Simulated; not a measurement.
# S2Cl2Tb2, PBE: a self-consistent calculation at fixed positions

Program: an electronic-structure code (development build), plane waves with its own PAW datasets. The cell is a known structure type with other elements put in, at an estimated volume. It was generated, and needn't be a real material.

## Input

Lengths are in Å, energies in eV and positions fractional. Keys for the starting density, mixing and convergence are left out.

```yaml
crystal:
  lattice:
    - [4.261998, 0.0, 0.0]
    - [0.0, 4.261998, 0.0]
    - [0.0, 0.0, 7.483086]
  atoms:
    - { symbol: S, position: [0.25, 0.25, 0.6486] }
    - { symbol: S, position: [0.75, 0.75, 0.3514] }
    - { symbol: Cl, position: [0.75, 0.25, 0.0] }
    - { symbol: Cl, position: [0.25, 0.75, 0.0] }
    - { symbol: Tb, position: [0.25, 0.25, 0.23007], spin: 6, spin_axis: [1.0, 0.0, 0.0] }
    - { symbol: Tb, position: [0.75, 0.75, 0.76993], spin: 6, spin_axis: [-0.5, 0.86602, 0.0] }
kpoints:
  mp_grid: { grid: [4, 4, 3], shift: [0.0, 0.0, 0.5] }
magnetization:
  noncollinear: true
  spin_orbit: false
scf:
  occupations: { method: cold, width: 0.0348 }
hamiltonian:
  pseudopotentials: { kind: paw }
  xc: pbe
basis:
  ecutwfc: 420
```

## Result

- Free energy: -23861.2580 eV per cell, -3976.8763 eV per atom (its zero depends on the PAW datasets)
- Energy extrapolated to zero smearing: -23861.2552 eV per cell
- Valence electrons: 64
- k-points at the start of the run: 12
- Spin: spinor wavefunctions
- Total spin moment of the cell: about (6.0, 10.4, 0.0) μB

Electrons near each atom are the smooth valence density's integral over a sphere (radii in Å: S 1.32, Cl 1.28, Tb 1.40). The spheres may overlap, only waves up to 11 Å⁻¹ are summed, and the values aren't ionic charges. The spin moments are the program's own, under a smooth weight round each atom that overlaps its neighbours', so an atom can show some of a neighbour's spin and they needn't add up to the total.

| Atom | Electrons | Spin moment (x, y, z), μB |
|---|---|---|
| S 1 | 5.21 | 0.03, 0.05, 0.00 |
| S 2 | 5.21 | 0.03, 0.05, 0.00 |
| Cl 3 | 6.38 | 0.01, 0.02, 0.00 |
| Cl 4 | 6.38 | 0.01, 0.02, 0.00 |
| Tb 5 | 16.58 | 2.82, 4.89, 0.00 |
| Tb 6 | 16.58 | 2.83, 4.89, 0.00 |

Long-wave Fourier components of the smooth valence density, as its integral over the cell times exp(-iG·r), in electrons:

| h k l | d, Å | Re | Im |
|---|---|---|---|
| 0 0 1 | 7.483 | 10.3 | 0.00 |
| 0 0 2 | 3.741 | -18.8 | 0.00 |
| 0 1 1 | 3.703 | -20.4 | 0.00 |
| 0 1 -1 | 3.703 | 20.4 | 0.00 |
| 1 0 1 | 3.703 | -20.4 | 0.00 |
| 1 0 -1 | 3.703 | 20.4 | 0.00 |
| 1 1 0 | 3.014 | -21.3 | 0.00 |
| 1 -1 0 | 3.014 | 21.3 | 0.00 |
| 0 1 2 | 2.812 | -9.96 | 0.00 |
| 0 1 -2 | 2.812 | 9.96 | 0.00 |
| 1 0 2 | 2.812 | -9.96 | 0.00 |
| 1 0 -2 | 2.812 | 9.96 | 0.00 |
| 1 1 1 | 2.796 | 6.35 | 0.00 |
| 1 1 -1 | 2.796 | 6.35 | 0.00 |

A later search on this cell and these settings reached a state 30 meV per atom lower, so the state above isn't the ground state. An open f shell has many self-consistent states, and a run often ends in a higher one.
